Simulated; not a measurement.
# K2TiF5, PBE: a self-consistent calculation at fixed positions

Program: an electronic-structure code (development build), plane waves with its own PAW datasets. The cell is a crystal's, with a point defect. It was generated, and needn't be a real material.

## Input

Lengths are in Å, energies in eV and positions fractional. Keys for the starting density, mixing and convergence are left out.

```yaml
crystal:
  lattice:
    - [2.931839, 5.079026, 0.001103]
    - [-2.930427, 5.07821, 0.001511]
    - [-0.000331, 0.001227, 4.767787]
  atoms:
    - { symbol: K, position: [0.348803, 0.341348, 0.702761] }
    - { symbol: K, position: [0.670285, 0.653896, 0.304905] }
    - { symbol: Ti, position: [0.99318, 0.014446, 0.010665] }
    - { symbol: F, position: [0.146315, 0.16097, 0.24423] }
    - { symbol: F, position: [0.672274, 0.190377, 0.257747] }
    - { symbol: F, position: [0.159802, 0.693762, 0.222572] }
    - { symbol: F, position: [0.84368, 0.846649, 0.767676] }
    - { symbol: F, position: [0.850815, 0.306558, 0.786544] }
kpoints:
  mp_grid: { grid: [4, 4, 4], shift: [0.0, 0.0, 0.0] }
magnetization:
  spin_polarized: false
scf:
  occupations: { method: fermi_dirac }
  lower_state_search: "off"
hamiltonian:
  pseudopotentials: { kind: paw }
  xc: pbe
basis:
  ecutwfc: 420
```

## Result

- Free energy: -9626.6138 eV per cell, -1203.3267 eV per atom (its zero depends on the PAW datasets)
- Energy extrapolated to zero smearing: -9626.4975 eV per cell
- Valence electrons: 65
- k-points at the start of the run: 36
- Spin: not polarised

Electrons near each atom are the smooth valence density's integral over a sphere (radii in Å: K 1.40, Ti 1.40, F 0.96). The spheres may overlap, only waves up to 11 Å⁻¹ are summed, and the values aren't ionic charges.

| Atom | Electrons |
|---|---|
| K 1 | 7.81 |
| K 2 | 7.81 |
| Ti 3 | 11.79 |
| F 4 | 6.72 |
| F 5 | 6.69 |
| F 6 | 6.71 |
| F 7 | 6.69 |
| F 8 | 6.73 |

Long-wave Fourier components of the smooth valence density, as its integral over the cell times exp(-iG·r), in electrons:

| h k l | d, Å | Re | Im |
|---|---|---|---|
| 1 1 0 | 5.079 | 10.9 | 4.58 |
| 1 0 0 | 5.078 | 14.0 | 6.68 |
| 0 1 0 | 5.077 | 6.79 | -7.29 |
| 0 0 1 | 4.768 | 8.18 | -7.19 |
| 1 1 1 | 3.477 | 3.21 | -4.80 |
| 0 1 1 | 3.476 | 13.9 | -2.97 |
| 1 0 1 | 3.476 | 6.92 | 1.98 |
| 1 0 -1 | 3.476 | 16.5 | -1.33 |
| 1 1 -1 | 3.475 | 17.2 | 4.12 |
| 0 1 -1 | 3.475 | 4.96 | 1.79 |
| 2 1 0 | 2.932 | 11.8 | -1.02 |
| 1 2 0 | 2.932 | 0.74 | -2.54 |
| 1 -1 0 | 2.931 | 11.8 | 0.53 |
| 2 2 0 | 2.539 | -10.9 | 4.92 |

This state isn't known to be the ground state.
